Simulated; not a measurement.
# YBaV2O5, PBE: a self-consistent calculation at fixed positions

Program: an electronic-structure code (development build), plane waves with its own PAW datasets. The cell is a known structure type with other elements put in, then strained and with its atoms displaced. It was generated, and needn't be a real material.

## Input

Lengths are in Å, energies in eV and positions fractional. Keys for the starting density, mixing and convergence are left out.

```yaml
crystal:
  lattice:
    - [4.004016, -0.00283, 0.004952]
    - [-0.002816, 3.981364, -0.005567]
    - [0.009525, -0.010762, 7.718628]
  atoms:
    - { symbol: "Y", position: [0.99656, 0.014138, 0.495356] }
    - { symbol: Ba, position: [0.008903, 0.033764, 0.000392] }
    - { symbol: V, position: [0.50953, 0.505491, 0.269376] }
    - { symbol: V, position: [0.514183, 0.504011, 0.746095] }
    - { symbol: O, position: [0.490223, 0.500606, 0.998391] }
    - { symbol: O, position: [0.496763, 0.003187, 0.31353] }
    - { symbol: O, position: [0.508554, 0.004034, 0.684018] }
    - { symbol: O, position: [0.995787, 0.513146, 0.311634] }
    - { symbol: O, position: [0.985851, 0.502691, 0.681481] }
kpoints:
  mp_grid: { grid: [5, 5, 3], shift: [0.5, 0.0, 0.0] }
magnetization:
  spin_polarized: false
scf:
  occupations: { method: fermi_dirac }
  lower_state_search: "off"
hamiltonian:
  pseudopotentials: { kind: paw }
  xc: pbe
basis:
  ecutwfc: 420
```

## Result

- Free energy: -18470.1864 eV per cell, -2052.2429 eV per atom (its zero depends on the PAW datasets)
- Energy extrapolated to zero smearing: -18470.0526 eV per cell
- Valence electrons: 77
- k-points at the start of the run: 38
- Spin: not polarised

Electrons near each atom are the smooth valence density's integral over a sphere (radii in Å: Y 1.40, Ba 1.40, V 1.40, O 0.95). The spheres may overlap, only waves up to 11 Å⁻¹ are summed, and the values aren't ionic charges.

| Atom | Electrons |
|---|---|
| Y 1 | 8.84 |
| Ba 2 | 7.40 |
| V 3 | 12.59 |
| V 4 | 12.64 |
| O 5 | 5.65 |
| O 6 | 5.69 |
| O 7 | 5.67 |
| O 8 | 5.69 |
| O 9 | 5.67 |

Long-wave Fourier components of the smooth valence density, as its integral over the cell times exp(-iG·r), in electrons:

| h k l | d, Å | Re | Im |
|---|---|---|---|
| 0 0 1 | 7.719 | -6.45 | -0.29 |
| 1 0 0 | 4.004 | -12.7 | 1.77 |
| 0 1 0 | 3.981 | -12.9 | -0.84 |
| 0 0 2 | 3.859 | -16.1 | 1.90 |
| 1 0 1 | 3.558 | -6.21 | -1.40 |
| 1 0 -1 | 3.551 | -4.43 | -0.73 |
| 0 1 -1 | 3.542 | -5.76 | -0.28 |
| 0 1 1 | 3.534 | -4.97 | -0.77 |
| 1 -1 0 | 2.825 | 10.8 | -0.40 |
| 1 1 0 | 2.821 | 10.6 | -2.27 |
| 1 0 2 | 2.782 | 19.3 | -3.41 |
| 1 0 -2 | 2.775 | 18.5 | -0.42 |
| 0 1 -2 | 2.775 | 19.0 | -0.49 |
| 0 1 2 | 2.767 | 18.4 | -2.80 |

This state isn't known to be the ground state.
